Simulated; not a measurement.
# AuY, r2SCAN with spin-orbit coupling: a self-consistent calculation at fixed positions

Program: an electronic-structure code (development build), plane waves with its own PAW datasets. The cell is a known structure type with other elements put in, at an estimated volume. It was generated, and needn't be a real material.

## Input

Lengths are in Å, energies in eV and positions fractional. Keys for the starting density, mixing and convergence are left out.

```yaml
crystal:
  lattice:
    - [3.586619, 0.0, 0.0]
    - [0.0, 3.586619, 0.0]
    - [0.0, 0.0, 3.586619]
  atoms:
    - { symbol: Au, position: [0.0, 0.0, 0.0] }
    - { symbol: "Y", position: [0.5, 0.5, 0.5] }
kpoints:
  mp_grid: { grid: [5, 5, 5], shift: [0.0, 0.0, 0.0] }
magnetization:
  noncollinear: true
  spin_orbit: true
scf:
  occupations: { method: fermi_dirac }
hamiltonian:
  pseudopotentials: { kind: paw_fr }
  xc: r2scan
basis:
  ecutwfc: 500
```

## Result

- Free energy: -16995.5612 eV per cell, -8497.7806 eV per atom (its zero depends on the PAW datasets)
- Energy extrapolated to zero smearing: -16995.5482 eV per cell
- Valence electrons: 30
- k-points at the start of the run: 10
- Spin: spinor wavefunctions, with every site's spin moment under 0.01 μB

Electrons near each atom are the smooth valence density's integral over a sphere (radii in Å: Au 1.40, Y 1.40). The spheres may overlap, only waves up to 11 Å⁻¹ are summed, and the values aren't ionic charges.

| Atom | Electrons |
|---|---|
| Au 1 | 17.92 |
| Y 2 | 8.79 |

Long-wave Fourier components of the smooth valence density, as its integral over the cell times exp(-iG·r), in electrons:

| h k l | d, Å | Re | Im |
|---|---|---|---|
| 0 0 1 | 3.587 | 7.26 | 0.00 |
| 0 1 0 | 3.587 | 7.26 | 0.00 |
| 1 0 0 | 3.587 | 7.26 | 0.00 |
| 0 1 1 | 2.536 | 14.0 | 0.00 |
| 0 1 -1 | 2.536 | 14.0 | 0.00 |
| 1 0 1 | 2.536 | 14.0 | 0.00 |
| 1 0 -1 | 2.536 | 14.0 | 0.00 |
| 1 1 0 | 2.536 | 14.0 | 0.00 |
| 1 -1 0 | 2.536 | 14.0 | 0.00 |
| 1 1 1 | 2.071 | 4.21 | 0.00 |
| 1 1 -1 | 2.071 | 4.21 | 0.00 |
| 1 -1 1 | 2.071 | 4.21 | 0.00 |
| 1 -1 -1 | 2.071 | 4.21 | 0.00 |
| 0 0 2 | 1.793 | 7.89 | 0.00 |

This state isn't known to be the ground state.
